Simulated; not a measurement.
# MgB2Se4, r2SCAN: a self-consistent calculation at fixed positions

Program: an electronic-structure code (development build), plane waves with its own PAW datasets. The cell is a known structure type with other elements put in, then strained and with its atoms displaced. It was generated, and needn't be a real material.

## Input

Lengths are in Å, energies in eV and positions fractional. Keys for the starting density, mixing and convergence are left out.

```yaml
crystal:
  lattice:
    - [-0.161246, 5.426684, 0.031482]
    - [5.281351, -0.161246, -0.148633]
    - [2.707253, 2.60154, -5.452695]
  atoms:
    - { symbol: Mg, position: [0.986981, 0.021006, 0.003088] }
    - { symbol: B, position: [0.724244, 0.1938, 0.532646] }
    - { symbol: Se, position: [0.368608, 0.371008, 0.779429] }
    - { symbol: Se, position: [0.631131, 0.167339, 0.228399] }
    - { symbol: Se, position: [0.898443, 0.913186, 0.756331] }
    - { symbol: Se, position: [0.07041, 0.650475, 0.230125] }
    - { symbol: B, position: [0.491843, 0.433578, 0.983275] }
kpoints:
  mp_grid: { grid: [4, 4, 4], shift: [0.5, 0.0, 0.0] }
magnetization:
  spin_polarized: false
scf:
  occupations: { method: fermi_dirac }
  lower_state_search: "off"
hamiltonian:
  pseudopotentials: { kind: paw }
  xc: r2scan
basis:
  ecutwfc: 500
```

## Result

- Free energy: -24148.7193 eV per cell, -3449.8170 eV per atom (its zero depends on the PAW datasets)
- Energy extrapolated to zero smearing: -24148.7167 eV per cell
- Valence electrons: 80
- k-points at the start of the run: 32
- Spin: not polarised

Electrons near each atom are the smooth valence density's integral over a sphere (radii in Å: Mg 1.40, B 1.15, Se 1.40). The spheres may overlap, only waves up to 11 Å⁻¹ are summed, and the values aren't ionic charges.

| Atom | Electrons |
|---|---|
| Mg 1 | 10.21 |
| B 2 | 2.23 |
| Se 3 | 15.35 |
| Se 4 | 15.14 |
| Se 5 | 15.13 |
| Se 6 | 15.08 |
| B 7 | 2.60 |

Long-wave Fourier components of the smooth valence density, as its integral over the cell times exp(-iG·r), in electrons:

| h k l | d, Å | Re | Im |
|---|---|---|---|
| 0 0 1 | 5.388 | 15.4 | 0.40 |
| 1 0 0 | 4.859 | 10.9 | 4.79 |
| 0 1 1 | 4.839 | 6.85 | 1.61 |
| 1 0 1 | 4.824 | 11.0 | -3.86 |
| 0 1 0 | 4.634 | 8.14 | -7.04 |
| 1 -1 0 | 3.896 | 9.34 | -6.16 |
| 1 1 1 | 3.670 | 7.85 | 8.11 |
| 1 -1 -1 | 3.230 | 18.8 | -43.4 |
| 1 -1 1 | 3.088 | 0.23 | 42.1 |
| 1 1 2 | 3.079 | 5.34 | -41.4 |
| 0 1 2 | 3.047 | 6.82 | -2.69 |
| 1 0 -1 | 3.006 | 0.91 | 0.05 |
| 1 1 0 | 2.989 | 13.8 | 42.6 |
| 1 0 2 | 2.982 | 5.53 | -3.61 |

This state isn't known to be the ground state.
